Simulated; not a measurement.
# SbSe4Na3, a composed functional: a self-consistent calculation at fixed positions

Program: an electronic-structure code (development build), plane waves with its own PAW datasets. The cell is a slab in vacuum. It was generated, and needn't be a real material.

## Input

Lengths are in Å, energies in eV and positions fractional. Keys for the starting density, mixing and convergence are left out.

```yaml
crystal:
  lattice:
    - [6.439555, 0.0, 0.0]
    - [-2.151476, 6.06805, 0.0]
    - [0.0, 0.0, 12.855404]
  atoms:
    - { symbol: Sb, position: [0.569557, 0.567342, 0.342821] }
    - { symbol: Se, position: [0.272108, 0.27329, 0.083089] }
    - { symbol: Se, position: [0.6104, 0.225643, 0.331591] }
    - { symbol: Se, position: [0.227113, 0.593133, 0.330959] }
    - { symbol: Se, position: [0.776199, 0.804605, 0.176836] }
    - { symbol: Na, position: [0.336774, 0.836408, 0.140828] }
    - { symbol: Na, position: [0.093975, 0.118554, 0.324202] }
    - { symbol: Na, position: [0.824418, 0.335956, 0.13223] }
kpoints:
  mp_grid: { grid: [3, 3, 1], shift: [0.0, 0.0, 0.0] }
magnetization:
  spin_polarized: false
scf:
  occupations: { method: fermi_dirac }
  lower_state_search: "off"
hamiltonian:
  pseudopotentials: { kind: paw }
  xc: { exchange: { slater: 0.66, pbe: 0.34 }, correlation: pbe }
basis:
  ecutwfc: 420
```

## Result

- Free energy: -32294.9979 eV per cell, -4036.8747 eV per atom (its zero depends on the PAW datasets)
- Energy extrapolated to zero smearing: -32294.8934 eV per cell
- Valence electrons: 106
- k-points at the start of the run: 5
- Spin: not polarised

Electrons near each atom are the smooth valence density's integral over a sphere (radii in Å: Sb 1.40, Se 1.40, Na 1.40). The spheres may overlap, only waves up to 11 Å⁻¹ are summed, and the values aren't ionic charges.

| Atom | Electrons |
|---|---|
| Sb 1 | 13.35 |
| Se 2 | 14.71 |
| Se 3 | 15.06 |
| Se 4 | 15.12 |
| Se 5 | 14.84 |
| Na 6 | 8.21 |
| Na 7 | 8.20 |
| Na 8 | 8.19 |

Long-wave Fourier components of the smooth valence density, as its integral over the cell times exp(-iG·r), in electrons:

| h k l | d, Å | Re | Im |
|---|---|---|---|
| 0 0 1 | 12.855 | 4.84 | -82.2 |
| 0 0 2 | 6.428 | -29.2 | 2.90 |
| 1 0 0 | 6.069 | -14.2 | -4.00 |
| 0 1 0 | 6.068 | -12.8 | -7.31 |
| 1 0 1 | 5.488 | 8.27 | 6.52 |
| 1 0 -1 | 5.488 | 5.17 | -14.7 |
| 0 1 1 | 5.487 | 7.72 | 5.30 |
| 0 1 -1 | 5.487 | 9.25 | -13.2 |
| 1 -1 0 | 5.259 | 12.3 | 4.26 |
| 1 -1 1 | 4.867 | 11.3 | -7.20 |
| 1 -1 -1 | 4.867 | 3.78 | 6.88 |
| 1 0 2 | 4.413 | 5.00 | -21.9 |
| 1 0 -2 | 4.413 | 0.47 | 0.45 |
| 0 1 2 | 4.412 | 4.57 | -25.2 |

This state isn't known to be the ground state.
